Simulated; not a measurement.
# TbBi2ClO4, PBE: a self-consistent calculation at fixed positions

Program: an electronic-structure code (development build), plane waves with its own PAW datasets. The cell matches entry 1526495 of the Crystallography Open Database, at 1.030 times its volume per atom.

## Input

Lengths are in Å, energies in eV and positions fractional. Keys for the starting density, mixing and convergence are left out.

```yaml
crystal:
  lattice:
    - [3.901082, 0.0, 0.0]
    - [0.0, 3.901082, 0.0]
    - [0.0, 0.0, 9.001176]
  atoms:
    - { symbol: Tb, position: [0.0, 0.0, 0.0] }
    - { symbol: Bi, position: [0.5, 0.5, 0.7182] }
    - { symbol: Bi, position: [0.5, 0.5, 0.2818] }
    - { symbol: Cl, position: [0.0, 0.0, 0.5] }
    - { symbol: O, position: [0.5, 0.0, 0.842] }
    - { symbol: O, position: [0.0, 0.5, 0.842] }
    - { symbol: O, position: [0.5, 0.0, 0.158] }
    - { symbol: O, position: [0.0, 0.5, 0.158] }
kpoints:
  mp_grid: { grid: [5, 5, 2], shift: [0.0, 0.0, 0.0] }
magnetization:
  spin_polarized: false
scf:
  occupations: { method: fermi_dirac }
  lower_state_search: "off"
hamiltonian:
  pseudopotentials: { kind: paw }
  xc: pbe
basis:
  ecutwfc: 420
```

## Result

- Free energy: -38086.2956 eV per cell, -4760.7869 eV per atom (its zero depends on the PAW datasets)
- Energy extrapolated to zero smearing: -38085.9417 eV per cell
- Valence electrons: 80
- k-points at the start of the run: 12
- Spin: not polarised

Electrons near each atom are the smooth valence density's integral over a sphere (radii in Å: Tb 1.40, Bi 1.40, Cl 1.28, O 0.95). The spheres may overlap, only waves up to 11 Å⁻¹ are summed, and the values aren't ionic charges.

| Atom | Electrons |
|---|---|
| Tb 1 | 16.83 |
| Bi 2 | 12.71 |
| Bi 3 | 12.71 |
| Cl 4 | 6.18 |
| O 5 | 5.67 |
| O 6 | 5.67 |
| O 7 | 5.67 |
| O 8 | 5.67 |

Long-wave Fourier components of the smooth valence density, as its integral over the cell times exp(-iG·r), in electrons:

| h k l | d, Å | Re | Im |
|---|---|---|---|
| 0 0 1 | 9.001 | 18.5 | 0.00 |
| 0 0 2 | 4.501 | -8.52 | 0.00 |
| 0 1 0 | 3.901 | -1.05 | 0.00 |
| 1 0 0 | 3.901 | -1.05 | 0.00 |
| 0 1 1 | 3.579 | 12.5 | 0.00 |
| 0 1 -1 | 3.579 | 12.5 | 0.00 |
| 1 0 1 | 3.579 | 12.5 | 0.00 |
| 1 0 -1 | 3.579 | 12.5 | 0.00 |
| 0 0 3 | 3.000 | -0.88 | 0.00 |
| 0 1 2 | 2.948 | 29.0 | 0.00 |
| 0 1 -2 | 2.948 | 29.0 | 0.00 |
| 1 0 2 | 2.948 | 29.0 | 0.00 |
| 1 0 -2 | 2.948 | 29.0 | 0.00 |
| 1 1 0 | 2.759 | 11.2 | 0.00 |

This state isn't known to be the ground state.
